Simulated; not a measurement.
# GeS3, RPBE: a self-consistent calculation at fixed positions

Program: an electronic-structure code (development build), plane waves with its own PAW datasets. The system is an isolated atom, molecule or cluster in a periodic box.

## Input

Lengths are in Å, energies in eV and positions fractional. Keys for the starting density, mixing and convergence are left out.

```yaml
crystal:
  lattice:
    - [11.103339, 0.0, 0.0]
    - [0.0, 11.103339, 0.0]
    - [0.0, 0.0, 11.103339]
  atoms:
    - { symbol: Ge, position: [0.5, 0.5, 0.5] }
    - { symbol: S, position: [0.668475889, 0.5, 0.569212728] }
    - { symbol: S, position: [0.415762055, 0.6459044, 0.569212728] }
    - { symbol: S, position: [0.415762055, 0.3540956, 0.569212728] }
kpoints:
  mp_grid: { grid: [1, 1, 1], shift: [0.0, 0.0, 0.0] }
magnetization:
  spin_polarized: false
scf:
  occupations: { method: fermi_dirac, width: 0.0174 }
  lower_state_search: "off"
hamiltonian:
  pseudopotentials: { kind: paw }
  xc: rpbe
basis:
  ecutwfc: 420
```

## Result

- Free energy: -7013.8122 eV per cell, -1753.4530 eV per atom (its zero depends on the PAW datasets)
- Energy extrapolated to zero smearing: -7013.7998 eV per cell
- Valence electrons: 32
- k-points at the start of the run: 1
- Spin: not polarised

Electrons near each atom are the smooth valence density's integral over a sphere (radii in Å: Ge 1.40, S 1.32). The spheres may overlap, only waves up to 11 Å⁻¹ are summed, and the values aren't ionic charges.

| Atom | Electrons |
|---|---|
| Ge 1 | 13.89 |
| S 2 | 5.26 |
| S 3 | 5.26 |
| S 4 | 5.26 |

Long-wave Fourier components of the smooth valence density, as its integral over the cell times exp(-iG·r), in electrons:

| h k l | d, Å | Re | Im |
|---|---|---|---|
| 0 0 1 | 11.103 | -28.8 | 7.21 |
| 0 1 0 | 11.103 | -25.9 | 0.00 |
| 1 0 0 | 11.103 | -25.9 | -0.79 |
| 0 1 1 | 7.851 | 23.6 | -5.06 |
| 0 1 -1 | 7.851 | 23.6 | 5.06 |
| 1 0 1 | 7.851 | 23.9 | -4.38 |
| 1 0 -1 | 7.851 | 23.3 | 5.74 |
| 1 1 0 | 7.851 | 21.1 | -1.38 |
| 1 -1 0 | 7.851 | 21.1 | -1.38 |
| 1 1 1 | 6.410 | -19.0 | 4.55 |
| 1 1 -1 | 6.410 | -20.0 | -2.18 |
| 1 -1 1 | 6.410 | -19.0 | 4.55 |
| 1 -1 -1 | 6.410 | -20.0 | -2.18 |
| 0 0 2 | 5.552 | 21.3 | -10.8 |

This state isn't known to be the ground state.
